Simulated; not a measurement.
# Au2Ba2As2, r2SCAN: a self-consistent calculation at fixed positions

Program: an electronic-structure code (development build), plane waves with its own PAW datasets. The cell is a known structure type with other elements put in, at an estimated volume. It was generated, and needn't be a real material.

## Input

Lengths are in Å, energies in eV and positions fractional. Keys for the starting density, mixing and convergence are left out.

```yaml
crystal:
  lattice:
    - [4.661171, 0.0, 0.0]
    - [0.0, 4.661171, 0.0]
    - [0.0, 0.0, 8.150761]
  atoms:
    - { symbol: Au, position: [0.0, 0.0, 0.0] }
    - { symbol: Au, position: [0.5, 0.5, 0.0] }
    - { symbol: Ba, position: [0.0, 0.5, 0.168] }
    - { symbol: Ba, position: [0.5, 0.0, 0.832] }
    - { symbol: As, position: [0.0, 0.5, 0.688] }
    - { symbol: As, position: [0.5, 0.0, 0.312] }
kpoints:
  mp_grid: { grid: [4, 4, 3], shift: [0.0, 0.0, 0.5] }
magnetization:
  spin_polarized: false
scf:
  occupations: { method: cold, width: 0.1389 }
  lower_state_search: "off"
hamiltonian:
  pseudopotentials: { kind: paw }
  xc: r2scan
basis:
  ecutwfc: 500
```

## Result

- Free energy: -47981.2600 eV per cell, -7996.8767 eV per atom (its zero depends on the PAW datasets)
- Energy extrapolated to zero smearing: -47981.2686 eV per cell
- Valence electrons: 88
- k-points at the start of the run: 12
- Spin: not polarised

Electrons near each atom are the smooth valence density's integral over a sphere (radii in Å: Au 1.40, Ba 1.40, As 1.40). The spheres may overlap, only waves up to 11 Å⁻¹ are summed, and the values aren't ionic charges.

| Atom | Electrons |
|---|---|
| Au 1 | 18.16 |
| Au 2 | 18.16 |
| Ba 3 | 7.67 |
| Ba 4 | 7.67 |
| As 5 | 13.69 |
| As 6 | 13.69 |

Long-wave Fourier components of the smooth valence density, as the integral over the cell of the density times exp(-iG·r), in electrons:

| h k l | d, Å | Re | Im |
|---|---|---|---|
| 0 0 1 | 8.151 | 33.0 | 0.00 |
| 0 0 2 | 4.075 | 6.60 | 0.00 |
| 0 1 1 | 4.046 | 0.00 | -12.7 |
| 0 1 -1 | 4.046 | 0.00 | 12.7 |
| 1 0 1 | 4.046 | 0.00 | 12.7 |
| 1 0 -1 | 4.046 | 0.00 | -12.7 |
| 1 1 0 | 3.296 | -3.72 | 0.00 |
| 1 -1 0 | 3.296 | -3.72 | 0.00 |
| 0 1 2 | 3.068 | 0.00 | 20.4 |
| 0 1 -2 | 3.068 | 0.00 | -20.4 |
| 1 0 2 | 3.068 | 0.00 | -20.4 |
| 1 0 -2 | 3.068 | 0.00 | 20.4 |
| 1 1 1 | 3.056 | 28.0 | 0.00 |
| 1 1 -1 | 3.056 | 28.0 | 0.00 |

This state isn't known to be the ground state.
